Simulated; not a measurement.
# Bi2Cl4Cu2S2Ge4Eu2, PBE: a self-consistent calculation at fixed positions

Program: an electronic-structure code (development build), plane waves with its own PAW datasets. The cell is a stack of two films. It was generated, and needn't be a real material.

## Input

Lengths are in Å, energies in eV and positions fractional. Keys for the starting density, mixing and convergence are left out.

```yaml
crystal:
  lattice:
    - [6.236828, -0.015194, -0.04274]
    - [0.604655, 8.506498, -0.061797]
    - [-0.050977, -0.048952, 7.468829]
  atoms:
    - { symbol: Bi, position: [0.893513, 0.249299, 0.069515] }
    - { symbol: Bi, position: [0.132485, 0.764463, 0.262548] }
    - { symbol: Cl, position: [0.745898, 0.955801, 0.097703] }
    - { symbol: Cl, position: [0.210592, 0.440078, 0.2698] }
    - { symbol: Cl, position: [0.226104, 0.05121, 0.231903] }
    - { symbol: Cl, position: [0.764804, 0.572213, 0.087192] }
    - { symbol: Cu, position: [0.558853, 0.005769, 0.40773] }
    - { symbol: Cu, position: [0.563711, 0.49176, 0.42831] }
    - { symbol: S, position: [0.716658, 0.265537, 0.377712] }
    - { symbol: S, position: [0.4641, 0.756613, 0.481775] }
    - { symbol: Ge, position: [0.657188, 0.868562, 0.748598] }
    - { symbol: Ge, position: [0.501048, 0.60738, 0.803778] }
    - { symbol: Eu, position: [0.973236, 0.543674, 0.754094] }
    - { symbol: Eu, position: [0.155619, 0.921774, 0.806632] }
    - { symbol: Ge, position: [0.326424, 0.262796, 0.795276] }
    - { symbol: Ge, position: [0.804094, 0.239173, 0.757867] }
kpoints:
  mp_grid: { grid: [3, 2, 3], shift: [0.5, 0.5, 0.0] }
magnetization:
  spin_polarized: false
scf:
  occupations: { method: fermi_dirac }
  lower_state_search: "off"
hamiltonian:
  pseudopotentials: { kind: paw }
  xc: pbe
basis:
  ecutwfc: 420
```

## Result

- Free energy: -78867.7122 eV per cell, -4929.2320 eV per atom (its zero depends on the PAW datasets)
- Energy extrapolated to zero smearing: -78866.8197 eV per cell
- Valence electrons: 198
- k-points at the start of the run: 9
- Spin: not polarised

Electrons near each atom are the smooth valence density's integral over a sphere (radii in Å: Bi 1.40, Cl 1.28, Cu 1.40, S 1.32, Ge 1.40, Eu 1.40). The spheres may overlap, only waves up to 11 Å⁻¹ are summed, and the values aren't ionic charges.

| Atom | Electrons |
|---|---|
| Bi 1 | 12.89 |
| Bi 2 | 12.74 |
| Cl 3 | 6.22 |
| Cl 4 | 6.20 |
| Cl 5 | 6.27 |
| Cl 6 | 6.23 |
| Cu 7 | 18.32 |
| Cu 8 | 18.57 |
| S 9 | 5.38 |
| S 10 | 5.43 |
| Ge 11 | 12.79 |
| Ge 12 | 12.74 |
| Eu 13 | 14.76 |
| Eu 14 | 14.70 |
| Ge 15 | 12.52 |
| Ge 16 | 12.94 |

Long-wave Fourier components of the smooth valence density, as its integral over the cell times exp(-iG·r), in electrons:

| h k l | d, Å | Re | Im |
|---|---|---|---|
| 0 1 0 | 8.507 | -1.30 | 1.56 |
| 0 0 1 | 7.468 | -4.91 | 19.9 |
| 1 0 0 | 6.222 | -16.6 | 17.6 |
| 0 1 -1 | 5.650 | 3.47 | -1.42 |
| 0 1 1 | 5.575 | 2.52 | -13.5 |
| 1 1 0 | 5.194 | 10.9 | -12.9 |
| 1 -1 0 | 4.866 | -12.7 | 2.72 |
| 1 0 -1 | 4.810 | 41.3 | -7.22 |
| 1 0 1 | 4.751 | 33.3 | 0.26 |
| 1 1 -1 | 4.302 | -8.34 | 1.31 |
| 0 2 0 | 4.254 | 15.2 | 6.96 |
| 1 1 1 | 4.227 | 11.4 | -17.9 |
| 1 -1 -1 | 4.081 | 11.2 | -7.85 |
| 1 -1 1 | 4.073 | 0.85 | 13.4 |

This state isn't known to be the ground state.
